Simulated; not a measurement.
# N2Be6H6Ga2, PBE: a self-consistent calculation at fixed positions

Program: an electronic-structure code (development build), plane waves with its own PAW datasets. The cell is a known structure type with other elements put in, then strained and with its atoms displaced. It was generated, and needn't be a real material.

## Input

Lengths are in Å, energies in eV and positions fractional. Keys for the starting density, mixing and convergence are left out.

```yaml
crystal:
  lattice:
    - [-5.134686, 0.136933, 0.029031]
    - [0.136933, -5.146219, 0.040368]
    - [-0.094763, 2.536543, 4.558326]
  atoms:
    - { symbol: "N", position: [0.773686, 0.342507, 0.176758] }
    - { symbol: "N", position: [0.224423, 0.843016, 0.187515] }
    - { symbol: Be, position: [0.715395, 0.953964, 0.421595] }
    - { symbol: Be, position: [0.279243, 0.461032, 0.41438] }
    - { symbol: Be, position: [0.500528, 0.413425, 0.809172] }
    - { symbol: Be, position: [0.503974, 0.904595, 0.809891] }
    - { symbol: H, position: [0.715507, 0.544052, 0.276808] }
    - { symbol: H, position: [0.286047, 0.728165, 0.268357] }
    - { symbol: H, position: [0.28767, 0.047681, 0.258619] }
    - { symbol: H, position: [0.714679, 0.230408, 0.279309] }
    - { symbol: Ga, position: [0.751293, 0.159961, 0.811943] }
    - { symbol: Ga, position: [0.244579, 0.644531, 0.811854] }
    - { symbol: H, position: [0.930636, 0.364971, 0.238215] }
    - { symbol: H, position: [0.056082, 0.871268, 0.235048] }
    - { symbol: Be, position: [0.007396, 0.382271, 0.774227] }
    - { symbol: Be, position: [0.00931, 0.89374, 0.775411] }
kpoints:
  mp_grid: { grid: [4, 4, 4], shift: [0.5, 0.5, 0.5] }
magnetization:
  spin_polarized: false
scf:
  occupations: { method: gaussian, width: 0.0185 }
  lower_state_search: "off"
hamiltonian:
  pseudopotentials: { kind: paw }
  xc: pbe
basis:
  ecutwfc: 420
```

## Result

- Free energy: -8960.1317 eV per cell, -560.0082 eV per atom (its zero depends on the PAW datasets)
- Energy extrapolated to zero smearing: -8960.1313 eV per cell
- Valence electrons: 54
- k-points at the start of the run: 32
- Spin: not polarised

Electrons near each atom are the smooth valence density's integral over a sphere (radii in Å: N 1.02, Be 1.31, H 0.66, Ga 1.40). The spheres may overlap, only waves up to 11 Å⁻¹ are summed, and the values aren't ionic charges.

| Atom | Electrons |
|---|---|
| N 1 | 6.00 |
| N 2 | 5.96 |
| Be 3 | 2.32 |
| Be 4 | 2.26 |
| Be 5 | 2.67 |
| Be 6 | 2.92 |
| H 7 | 1.08 |
| H 8 | 1.12 |
| H 9 | 1.07 |
| H 10 | 1.05 |
| Ga 11 | 14.41 |
| Ga 12 | 14.32 |
| H 13 | 1.35 |
| H 14 | 1.27 |
| Be 15 | 3.28 |
| Be 16 | 2.53 |

Long-wave Fourier components of the smooth valence density, as its integral over the cell times exp(-iG·r), in electrons:

| h k l | d, Å | Re | Im |
|---|---|---|---|
| 1 0 0 | 5.129 | 2.01 | -0.03 |
| 0 0 1 | 4.578 | 10.6 | 11.7 |
| 0 1 0 | 4.514 | -0.86 | -0.63 |
| 0 1 -1 | 4.451 | -1.03 | 0.40 |
| 1 -1 0 | 3.459 | -23.1 | 7.41 |
| 1 -1 1 | 3.452 | -23.6 | -7.13 |
| 1 0 1 | 3.436 | 0.75 | -0.94 |
| 1 0 -1 | 3.395 | 0.77 | 1.12 |
| 1 1 0 | 3.322 | 22.4 | 7.30 |
| 1 1 -1 | 3.278 | 23.0 | -6.31 |
| 0 1 1 | 2.643 | 0.16 | -0.99 |
| 0 1 -2 | 2.606 | 0.16 | 0.60 |
| 0 2 -1 | 2.570 | -22.2 | -0.74 |
| 2 0 0 | 2.564 | -22.9 | -0.53 |

This state isn't known to be the ground state.
